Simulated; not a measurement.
# Pt5SnPb2, r2SCAN: a self-consistent calculation at fixed positions

Program: an electronic-structure code (development build), plane waves with its own PAW datasets. The cell is a crystal's, with a point defect. It was generated, and needn't be a real material.

## Input

Lengths are in Å, energies in eV and positions fractional. Keys for the starting density, mixing and convergence are left out.

```yaml
crystal:
  lattice:
    - [4.245993, -0.001331, -4.25389]
    - [0.04964, 4.131881, 0.050971]
    - [4.098637, 0.100612, 4.106534]
  atoms:
    - { symbol: Pt, position: [0.235046, 0.555557, 0.759504] }
    - { symbol: Pt, position: [0.758792, 0.476941, 0.244657] }
    - { symbol: Sn, position: [0.985803, 0.032913, 0.465478] }
    - { symbol: Pt, position: [0.507093, 0.973007, 0.999857] }
    - { symbol: Pt, position: [0.250551, 0.539032, 0.250285] }
    - { symbol: Pt, position: [0.796919, 0.453878, 0.736574] }
    - { symbol: Pb, position: [0.015813, 0.958121, 0.04252] }
    - { symbol: Pb, position: [0.475233, 0.987352, 0.480376] }
kpoints:
  mp_grid: { grid: [3, 4, 3], shift: [0.5, 0.0, 0.0] }
magnetization:
  spin_polarized: false
scf:
  occupations: { method: fermi_dirac }
  lower_state_search: "off"
hamiltonian:
  pseudopotentials: { kind: paw }
  xc: r2scan
basis:
  ecutwfc: 500
```

## Result

- Free energy: -92561.7920 eV per cell, -11570.2240 eV per atom (its zero depends on the PAW datasets)
- Energy extrapolated to zero smearing: -92561.7148 eV per cell
- Valence electrons: 132
- k-points at the start of the run: 19
- Spin: not polarised

Electrons near each atom are the smooth valence density's integral over a sphere (radii in Å: Pt 1.40, Sn 1.40, Pb 1.40). The spheres may overlap, only waves up to 11 Å⁻¹ are summed, and the values aren't ionic charges.

| Atom | Electrons |
|---|---|
| Pt 1 | 17.02 |
| Pt 2 | 17.10 |
| Sn 3 | 12.55 |
| Pt 4 | 16.96 |
| Pt 5 | 17.20 |
| Pt 6 | 16.97 |
| Pb 7 | 12.39 |
| Pb 8 | 12.19 |

Long-wave Fourier components of the smooth valence density, as its integral over the cell times exp(-iG·r), in electrons:

| h k l | d, Å | Re | Im |
|---|---|---|---|
| 1 0 0 | 6.010 | 3.02 | -1.83 |
| 0 0 1 | 5.799 | 3.94 | -7.03 |
| 1 0 -1 | 4.177 | -5.24 | -2.13 |
| 1 0 1 | 4.169 | -4.66 | -0.18 |
| 0 1 0 | 4.130 | -10.3 | 5.65 |
| 0 1 1 | 3.420 | 3.60 | 1.53 |
| 1 -1 0 | 3.405 | -21.1 | 2.31 |
| 1 1 0 | 3.403 | 4.08 | -3.88 |
| 0 1 -1 | 3.311 | 2.01 | 9.78 |
| 2 0 0 | 3.005 | -8.15 | 6.64 |
| 1 -1 -1 | 2.975 | -2.76 | 7.47 |
| 1 1 1 | 2.971 | -4.22 | -0.13 |
| 1 1 -1 | 2.901 | -4.08 | 7.17 |
| 0 0 2 | 2.900 | -11.1 | 0.22 |

This state isn't known to be the ground state.
